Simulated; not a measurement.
# CaTl, r2SCAN: a self-consistent calculation at fixed positions

Program: an electronic-structure code (development build), plane waves with its own PAW datasets. The cell is a known structure type with other elements put in, at an estimated volume. It was generated, and needn't be a real material.

## Input

Lengths are in Å, energies in eV and positions fractional. Keys for the starting density, mixing and convergence are left out.

```yaml
crystal:
  lattice:
    - [3.782906, 0.0, 0.0]
    - [0.0, 3.782906, 0.0]
    - [0.0, 0.0, 3.782906]
  atoms:
    - { symbol: Ca, position: [0.0, 0.0, 0.0] }
    - { symbol: Tl, position: [0.5, 0.5, 0.5] }
kpoints:
  mp_grid: { grid: [5, 5, 5], shift: [0.5, 0.5, 0.5] }
magnetization:
  spin_polarized: false
scf:
  occupations: { method: fermi_dirac }
  lower_state_search: "off"
hamiltonian:
  pseudopotentials: { kind: paw }
  xc: r2scan
basis:
  ecutwfc: 500
```

## Result

- Free energy: -13281.3284 eV per cell, -6640.6642 eV per atom (its zero depends on the PAW datasets)
- Energy extrapolated to zero smearing: -13281.3106 eV per cell
- Valence electrons: 23
- k-points at the start of the run: 10
- Spin: not polarised

Electrons near each atom are the smooth valence density's integral over a sphere (radii in Å: Ca 1.40, Tl 1.40). The spheres may overlap, only waves up to 11 Å⁻¹ are summed, and the values aren't ionic charges.

| Atom | Electrons |
|---|---|
| Ca 1 | 8.44 |
| Tl 2 | 11.39 |

Long-wave Fourier components of the smooth valence density, as its integral over the cell times exp(-iG·r), in electrons:

| h k l | d, Å | Re | Im |
|---|---|---|---|
| 0 0 1 | 3.783 | -2.01 | 0.00 |
| 0 1 0 | 3.783 | -2.01 | 0.00 |
| 1 0 0 | 3.783 | -2.01 | 0.00 |
| 0 1 1 | 2.675 | 11.0 | 0.00 |
| 0 1 -1 | 2.675 | 11.0 | 0.00 |
| 1 0 1 | 2.675 | 11.0 | 0.00 |
| 1 0 -1 | 2.675 | 11.0 | 0.00 |
| 1 1 0 | 2.675 | 11.0 | 0.00 |
| 1 -1 0 | 2.675 | 11.0 | 0.00 |
| 1 1 1 | 2.184 | -0.27 | 0.00 |
| 1 1 -1 | 2.184 | -0.27 | 0.00 |
| 1 -1 1 | 2.184 | -0.27 | 0.00 |
| 1 -1 -1 | 2.184 | -0.27 | 0.00 |
| 0 0 2 | 1.891 | 6.68 | 0.00 |

This state isn't known to be the ground state.
